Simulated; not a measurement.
# S4Nd2Cu2, r2SCAN: a self-consistent calculation at fixed positions

Program: an electronic-structure code (development build), plane waves with its own PAW datasets. The cell is a known structure type with other elements put in, then strained and with its atoms displaced. It was generated, and needn't be a real material.

## Input

Lengths are in Å, energies in eV and positions fractional. Keys for the starting density, mixing and convergence are left out.

```yaml
crystal:
  lattice:
    - [4.025234, 0.100299, -0.144848]
    - [0.100299, 4.071076, -0.090011]
    - [-0.310126, -0.192718, 8.609337]
  atoms:
    - { symbol: S, position: [0.766183, 0.229821, 0.976365] }
    - { symbol: S, position: [0.255322, 0.764837, 0.991861] }
    - { symbol: S, position: [0.238206, 0.2098, 0.656005] }
    - { symbol: S, position: [0.772438, 0.724666, 0.34862] }
    - { symbol: Nd, position: [0.243527, 0.260794, 0.147162] }
    - { symbol: Nd, position: [0.752171, 0.736132, 0.8346] }
    - { symbol: Cu, position: [0.772501, 0.227053, 0.513521] }
    - { symbol: Cu, position: [0.215834, 0.752237, 0.506144] }
kpoints:
  mp_grid: { grid: [5, 5, 2], shift: [0.5, 0.0, 0.5] }
magnetization:
  spin_polarized: false
scf:
  occupations: { method: fermi_dirac, width: 0.1414 }
  lower_state_search: standard
hamiltonian:
  pseudopotentials: { kind: paw }
  xc: r2scan
basis:
  ecutwfc: 500
```

## Result

- Free energy: -31577.9205 eV per cell, -3947.2401 eV per atom (its zero depends on the PAW datasets)
- Energy extrapolated to zero smearing: -31577.4338 eV per cell
- Valence electrons: 90
- k-points at the start of the run: 25
- Spin: not polarised

Electrons near each atom are the smooth valence density's integral over a sphere (radii in Å: S 1.32, Nd 1.40, Cu 1.40). The spheres may overlap, only waves up to 11 Å⁻¹ are summed, and the values aren't ionic charges.

| Atom | Electrons |
|---|---|
| S 1 | 6.05 |
| S 2 | 6.01 |
| S 3 | 5.53 |
| S 4 | 5.45 |
| Nd 5 | 11.97 |
| Nd 6 | 12.08 |
| Cu 7 | 18.69 |
| Cu 8 | 18.79 |

Long-wave Fourier components of the smooth valence density, as the integral over the cell of the density times exp(-iG·r), in electrons:

| h k l | d, Å | Re | Im |
|---|---|---|---|
| 0 0 1 | 8.587 | -17.9 | 4.24 |
| 0 0 2 | 4.293 | 30.9 | -3.15 |
| 0 1 0 | 4.065 | 2.38 | 0.28 |
| 1 0 0 | 4.014 | 7.37 | 0.21 |
| 1 0 -1 | 3.739 | 3.45 | -1.07 |
| 0 1 -1 | 3.735 | 4.23 | -2.42 |
| 0 1 1 | 3.616 | -9.24 | 0.26 |
| 1 0 1 | 3.542 | -14.0 | -1.01 |
| 1 0 -2 | 3.041 | 21.6 | -0.84 |
| 0 1 -2 | 3.015 | 21.0 | 0.48 |
| 1 1 0 | 2.926 | 16.1 | 1.46 |
| 0 1 2 | 2.892 | -13.8 | -2.07 |
| 0 0 3 | 2.862 | -30.6 | 4.42 |
| 1 1 -1 | 2.841 | -28.4 | -4.73 |

This state isn't known to be the ground state. Spin polarisation was switched off, and a magnetic state may lie much lower.
